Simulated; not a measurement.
# La4Ni2O8, r2SCAN: a self-consistent calculation at fixed positions

Program: an electronic-structure code (development build), plane waves with its own PAW datasets. The cell is a slab in vacuum. It was generated, and needn't be a real material.

## Input

Lengths are in Å, energies in eV and positions fractional. Keys for the starting density, mixing and convergence are left out.

```yaml
crystal:
  lattice:
    - [5.214111, 0.0, 0.0]
    - [-0.044929, 6.821437, 0.0]
    - [0.0, 0.0, 21.46846791]
  atoms:
    - { symbol: La, position: [0.024448, 0.626999, 0.45646138] }
    - { symbol: La, position: [0.529384, 0.420393, 0.56680782] }
    - { symbol: La, position: [0.977088, 0.053097, 0.52113454] }
    - { symbol: La, position: [0.514567, 0.235119, 0.39592951] }
    - { symbol: Ni, position: [0.017637, 0.659696, 0.60407049] }
    - { symbol: Ni, position: [0.540901, 0.82166, 0.48478672] }
    - { symbol: O, position: [0.763823, 0.718732, 0.53418463] }
    - { symbol: O, position: [0.287072, 0.773773, 0.54592686] }
    - { symbol: O, position: [0.282321, 0.953602, 0.42785963] }
    - { symbol: O, position: [0.735215, 0.906733, 0.41275316] }
    - { symbol: O, position: [0.933857, 0.292738, 0.4011471] }
    - { symbol: O, position: [0.583847, 0.109893, 0.51903984] }
    - { symbol: O, position: [0.05911, 0.337889, 0.55414666] }
    - { symbol: O, position: [0.471064, 0.545962, 0.43909877] }
kpoints:
  mp_grid: { grid: [4, 3, 1], shift: [0.5, 0.5, 0.0] }
magnetization:
  spin_polarized: false
scf:
  occupations: { method: fermi_dirac, width: 0.017 }
  lower_state_search: "off"
hamiltonian:
  pseudopotentials: { kind: paw }
  xc: r2scan
efield:
  axis: 3
  dipole_correction: true
basis:
  ecutwfc: 500
```

## Result

- Free energy: -41306.5062 eV per cell, -2950.4647 eV per atom (its zero depends on the PAW datasets)
- Energy extrapolated to zero smearing: -41306.5038 eV per cell
- Valence electrons: 128
- k-points at the start of the run: 6
- Spin: not polarised

Electrons near each atom are the smooth valence density's integral over a sphere (radii in Å: La 1.40, Ni 1.38, O 0.95). The spheres may overlap, only waves up to 11 Å⁻¹ are summed, and the values aren't ionic charges.

| Atom | Electrons |
|---|---|
| La 1 | 8.26 |
| La 2 | 8.15 |
| La 3 | 8.54 |
| La 4 | 8.27 |
| Ni 5 | 17.39 |
| Ni 6 | 18.69 |
| O 7 | 5.86 |
| O 8 | 5.68 |
| O 9 | 5.60 |
| O 10 | 5.55 |
| O 11 | 5.60 |
| O 12 | 5.74 |
| O 13 | 5.68 |
| O 14 | 5.63 |

Long-wave Fourier components of the smooth valence density, as its integral over the cell times exp(-iG·r), in electrons:

| h k l | d, Å | Re | Im |
|---|---|---|---|
| 0 0 1 | 21.468 | -115 | -0.31 |
| 0 0 2 | 10.734 | 82.6 | 0.22 |
| 0 0 3 | 7.156 | -41.8 | 0.41 |
| 0 1 0 | 6.821 | -1.77 | 23.9 |
| 0 1 1 | 6.501 | -9.94 | -32.3 |
| 0 1 -1 | 6.501 | 9.39 | -13.4 |
| 0 1 2 | 5.757 | 18.9 | 35.0 |
| 0 1 -2 | 5.757 | -7.87 | 4.87 |
| 0 0 4 | 5.367 | 6.61 | -1.32 |
| 1 0 0 | 5.214 | -1.37 | 6.51 |
| 1 0 1 | 5.067 | 6.69 | 6.24 |
| 1 0 -1 | 5.067 | 0.42 | -18.5 |
| 0 1 3 | 4.938 | -20.2 | -30.5 |
| 0 1 -3 | 4.938 | -3.12 | -0.96 |

This state isn't known to be the ground state.
